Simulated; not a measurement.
# Ru2N8Li6, PBE: a self-consistent calculation at fixed positions

Program: an electronic-structure code (development build), plane waves with its own PAW datasets. The cell is a known structure type with other elements put in, then strained and with its atoms displaced. It was generated, and needn't be a real material.

## Input

Lengths are in Å, energies in eV and positions fractional. Keys for the starting density, mixing and convergence are left out.

```yaml
crystal:
  lattice:
    - [5.137381, 0.065703, -0.003632]
    - [0.075336, 5.977734, 0.100949]
    - [-1.763901, 0.060202, 4.812694]
  atoms:
    - { symbol: Ru, position: [0.290901, 0.853091, 0.00187] }
    - { symbol: Ru, position: [0.77343, 0.159674, 0.022661] }
    - { symbol: "N", position: [0.002026, 0.631474, 0.726212] }
    - { symbol: "N", position: [0.491312, 0.633045, 0.227467] }
    - { symbol: "N", position: [0.006973, 0.379831, 0.240745] }
    - { symbol: "N", position: [0.507012, 0.352366, 0.782833] }
    - { symbol: "N", position: [0.475465, 0.138816, 0.211948] }
    - { symbol: "N", position: [0.054971, 0.114911, 0.762739] }
    - { symbol: "N", position: [0.507536, 0.900323, 0.784079] }
    - { symbol: "N", position: [0.991361, 0.882669, 0.222809] }
    - { symbol: Li, position: [0.739329, 0.580875, 0.948717] }
    - { symbol: Li, position: [0.263828, 0.443142, 0.011602] }
    - { symbol: Li, position: [0.741981, 0.813913, 0.468062] }
    - { symbol: Li, position: [0.266533, 0.189959, 0.534142] }
    - { symbol: Li, position: [0.752305, 0.464976, 0.525387] }
    - { symbol: Li, position: [0.271566, 0.512115, 0.493078] }
kpoints:
  mp_grid: { grid: [4, 3, 4], shift: [0.0, 0.5, 0.0] }
magnetization:
  spin_polarized: false
scf:
  occupations: { method: fermi_dirac }
  lower_state_search: "off"
hamiltonian:
  pseudopotentials: { kind: paw }
  xc: pbe
basis:
  ecutwfc: 420
```

## Result

- Free energy: -16048.5874 eV per cell, -1003.0367 eV per atom (its zero depends on the PAW datasets)
- Energy extrapolated to zero smearing: -16048.4327 eV per cell
- Valence electrons: 90
- k-points at the start of the run: 26
- Spin: not polarised

Electrons near each atom are the smooth valence density's integral over a sphere (radii in Å: Ru 1.40, N 1.02, Li 1.40). The spheres may overlap, only waves up to 11 Å⁻¹ are summed, and the values aren't ionic charges.

| Atom | Electrons |
|---|---|
| Ru 1 | 16.00 |
| Ru 2 | 15.77 |
| N 3 | 4.71 |
| N 4 | 5.00 |
| N 5 | 4.78 |
| N 6 | 4.94 |
| N 7 | 4.62 |
| N 8 | 4.57 |
| N 9 | 4.76 |
| N 10 | 4.60 |
| Li 11 | 3.92 |
| Li 12 | 4.36 |
| Li 13 | 3.92 |
| Li 14 | 4.27 |
| Li 15 | 4.10 |
| Li 16 | 4.28 |

Long-wave Fourier components of the smooth valence density, as its integral over the cell times exp(-iG·r), in electrons:

| h k l | d, Å | Re | Im |
|---|---|---|---|
| 0 1 0 | 5.974 | 9.00 | -1.46 |
| 1 0 0 | 4.820 | -2.51 | -1.68 |
| 0 0 1 | 4.809 | 24.6 | -1.04 |
| 1 0 -1 | 4.208 | -5.10 | 0.36 |
| 1 1 0 | 3.818 | 10.6 | -3.50 |
| 0 1 1 | 3.810 | 12.7 | -1.07 |
| 1 -1 0 | 3.688 | -12.2 | 1.00 |
| 0 1 -1 | 3.685 | 12.9 | -0.25 |
| 1 1 -1 | 3.442 | 16.6 | -1.24 |
| 1 -1 -1 | 3.438 | -23.0 | 1.99 |
| 0 2 0 | 2.987 | -3.41 | 0.48 |
| 1 0 1 | 2.935 | -1.89 | -0.42 |
| 1 1 1 | 2.680 | 15.9 | -5.51 |
| 1 -1 1 | 2.591 | -10.4 | 2.93 |

This state isn't known to be the ground state.
